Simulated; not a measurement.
# Sr2ZnNbO6, r2SCAN +U: a self-consistent calculation at fixed positions

Program: an electronic-structure code (development build), plane waves with its own PAW datasets. The cell is a known structure type with other elements put in, at an estimated volume. It was generated, and needn't be a real material.

## Input

Lengths are in Å, energies in eV and positions fractional. Keys for the starting density, mixing and convergence are left out.

```yaml
crystal:
  lattice:
    - [0.0, 5.580633, 0.0]
    - [5.580633, 0.0, 0.0]
    - [2.790317, 2.790317, -3.988778]
  atoms:
    - { symbol: Sr, position: [0.75, 0.25, 0.5] }
    - { symbol: Sr, position: [0.25, 0.75, 0.5] }
    - { symbol: Zn, position: [0.0, 0.0, 0.0] }
    - { symbol: Nb, position: [0.5, 0.5, 0.0] }
    - { symbol: O, position: [0.26114, 0.26114, 0.47772] }
    - { symbol: O, position: [0.73886, 0.73886, 0.52228] }
    - { symbol: O, position: [0.29333, 0.22558, 0.0] }
    - { symbol: O, position: [0.22558, 0.70667, 0.0] }
    - { symbol: O, position: [0.70667, 0.77442, 0.0] }
    - { symbol: O, position: [0.77442, 0.29333, 0.0] }
kpoints:
  mp_grid: { grid: [4, 4, 5], shift: [0.0, 0.0, 0.0] }
magnetization:
  spin_polarized: true
  magnetic_field: 2.31
scf:
  occupations: { method: fermi_dirac }
hamiltonian:
  pseudopotentials: { kind: paw }
  xc: r2scan
  hubbard:
    projectors: all-electron-ortho-atomic
    sites: [{ species: Nb, l: d, u_eff: 3.02 }]
basis:
  ecutwfc: 500
```

## Result

- Free energy: -18418.4587 eV per cell, -1841.8459 eV per atom (its zero depends on the PAW datasets)
- Energy extrapolated to zero smearing: -18418.3749 eV per cell
- Valence electrons: 81
- k-points at the start of the run: 42
- Spin: collinear
- Total spin moment of the cell: about 0.5 μB

Electrons near each atom are the smooth valence density's integral over a sphere (radii in Å: Sr 1.40, Zn 1.40, Nb 1.40, O 0.95). The spheres may overlap, only waves up to 11 Å⁻¹ are summed, and the values aren't ionic charges. The spin moments are the program's own, from other spheres that don't overlap.

| Atom | Electrons | Spin moment, μB |
|---|---|---|
| Sr 1 | 8.03 | 0.00 |
| Sr 2 | 8.03 | 0.00 |
| Zn 3 | 11.63 | 0.05 |
| Nb 4 | 12.67 | -0.01 |
| O 5 | 5.78 | 0.08 |
| O 6 | 5.78 | 0.08 |
| O 7 | 5.78 | 0.07 |
| O 8 | 5.78 | 0.07 |
| O 9 | 5.78 | 0.07 |
| O 10 | 5.78 | 0.07 |

Eigenvalues of the Hubbard occupation matrices (spin up; spin down):

- Nb 4 4d: 0.28 0.28 0.28 0.36 0.36; 0.29 0.29 0.29 0.36 0.36

Long-wave Fourier components of the smooth valence density, as its integral over the cell times exp(-iG·r), in electrons:

| h k l | d, Å | Re | Im |
|---|---|---|---|
| 0 1 0 | 4.573 | -1.32 | 0.00 |
| 1 0 0 | 4.573 | -1.32 | 0.00 |
| 0 1 1 | 4.573 | -1.32 | 0.00 |
| 1 0 1 | 4.573 | -1.32 | 0.00 |
| 0 0 1 | 3.989 | 16.2 | 0.00 |
| 1 1 1 | 3.946 | 15.2 | 0.00 |
| 1 -1 0 | 3.946 | 15.2 | 0.00 |
| 1 1 0 | 2.805 | 13.4 | 0.00 |
| 1 1 2 | 2.805 | 13.4 | 0.00 |
| 1 -1 1 | 2.805 | 13.4 | 0.00 |
| 1 -1 -1 | 2.805 | 13.4 | 0.00 |
| 0 2 1 | 2.790 | 15.6 | 0.00 |
| 2 0 1 | 2.790 | 15.6 | 0.00 |
| 0 1 2 | 2.401 | 3.07 | 0.00 |

This state isn't known to be the ground state.
